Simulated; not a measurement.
# Al6Ni4La2, r2SCAN: a self-consistent calculation at fixed positions

Program: an electronic-structure code (development build), plane waves with its own PAW datasets. The cell is a slab in vacuum. It was generated, and needn't be a real material.

## Input

Lengths are in Å, energies in eV and positions fractional. Keys for the starting density, mixing and convergence are left out.

```yaml
crystal:
  lattice:
    - [6.404169, 0.0, 0.0]
    - [1.639899, -6.172519, 0.0]
    - [0.0, 0.0, 20.88772147]
  atoms:
    - { symbol: Al, position: [0.91691, 0.47778, 0.40843621] }
    - { symbol: Al, position: [0.086754, 0.52542, 0.53153219] }
    - { symbol: Al, position: [0.481527, 0.907709, 0.53270937] }
    - { symbol: Al, position: [0.527381, 0.081153, 0.41034183] }
    - { symbol: Ni, position: [0.207676, 0.185848, 0.46830029] }
    - { symbol: Ni, position: [0.805786, 0.797516, 0.59079593] }
    - { symbol: Ni, position: [0.810599, 0.797523, 0.47040906] }
    - { symbol: Ni, position: [0.214554, 0.196829, 0.59306236] }
    - { symbol: Al, position: [0.94664, 0.059325, 0.40788059] }
    - { symbol: Al, position: [0.073393, 0.933282, 0.53156251] }
    - { symbol: La, position: [0.355076, 0.650446, 0.40693764] }
    - { symbol: La, position: [0.667442, 0.339419, 0.53210448] }
kpoints:
  mp_grid: { grid: [3, 3, 1], shift: [0.0, 0.5, 0.0] }
magnetization:
  spin_polarized: false
scf:
  occupations: { method: gaussian, width: 0.2229 }
  lower_state_search: "off"
hamiltonian:
  pseudopotentials: { kind: paw }
  xc: r2scan
efield:
  axis: 3
  dipole_correction: true
basis:
  ecutwfc: 500
```

## Result

- Free energy: -39150.8115 eV per cell, -3262.5676 eV per atom (its zero depends on the PAW datasets)
- Energy extrapolated to zero smearing: -39150.6466 eV per cell
- Valence electrons: 112
- k-points at the start of the run: 5
- Spin: not polarised

Electrons near each atom are the smooth valence density's integral over a sphere (radii in Å: Al 1.40, Ni 1.38, La 1.40). The spheres may overlap, only waves up to 11 Å⁻¹ are summed, and the values aren't ionic charges.

| Atom | Electrons |
|---|---|
| Al 1 | 2.04 |
| Al 2 | 2.25 |
| Al 3 | 2.28 |
| Al 4 | 2.08 |
| Ni 5 | 17.88 |
| Ni 6 | 17.47 |
| Ni 7 | 17.90 |
| Ni 8 | 17.41 |
| Al 9 | 2.14 |
| Al 10 | 2.38 |
| La 11 | 8.17 |
| La 12 | 8.13 |

Long-wave Fourier components of the smooth valence density, as its integral over the cell times exp(-iG·r), in electrons:

| h k l | d, Å | Re | Im |
|---|---|---|---|
| 0 0 1 | 20.888 | -100 | 5.95 |
| 0 0 2 | 10.444 | 70.4 | -9.52 |
| 0 0 3 | 6.963 | -33.5 | 8.35 |
| 1 0 0 | 6.189 | 14.3 | -0.73 |
| 0 1 0 | 6.173 | 16.1 | 0.74 |
| 1 0 1 | 5.934 | -16.2 | 4.19 |
| 1 0 -1 | 5.934 | -10.1 | -4.47 |
| 0 1 1 | 5.920 | -11.4 | 4.36 |
| 0 1 -1 | 5.920 | -18.0 | -4.80 |
| 1 0 2 | 5.325 | 15.3 | -4.12 |
| 1 0 -2 | 5.325 | 4.46 | 8.79 |
| 0 1 2 | 5.314 | 5.45 | -7.89 |
| 0 1 -2 | 5.314 | 16.4 | 5.64 |
| 0 0 4 | 5.222 | 1.96 | -1.01 |

This state isn't known to be the ground state.
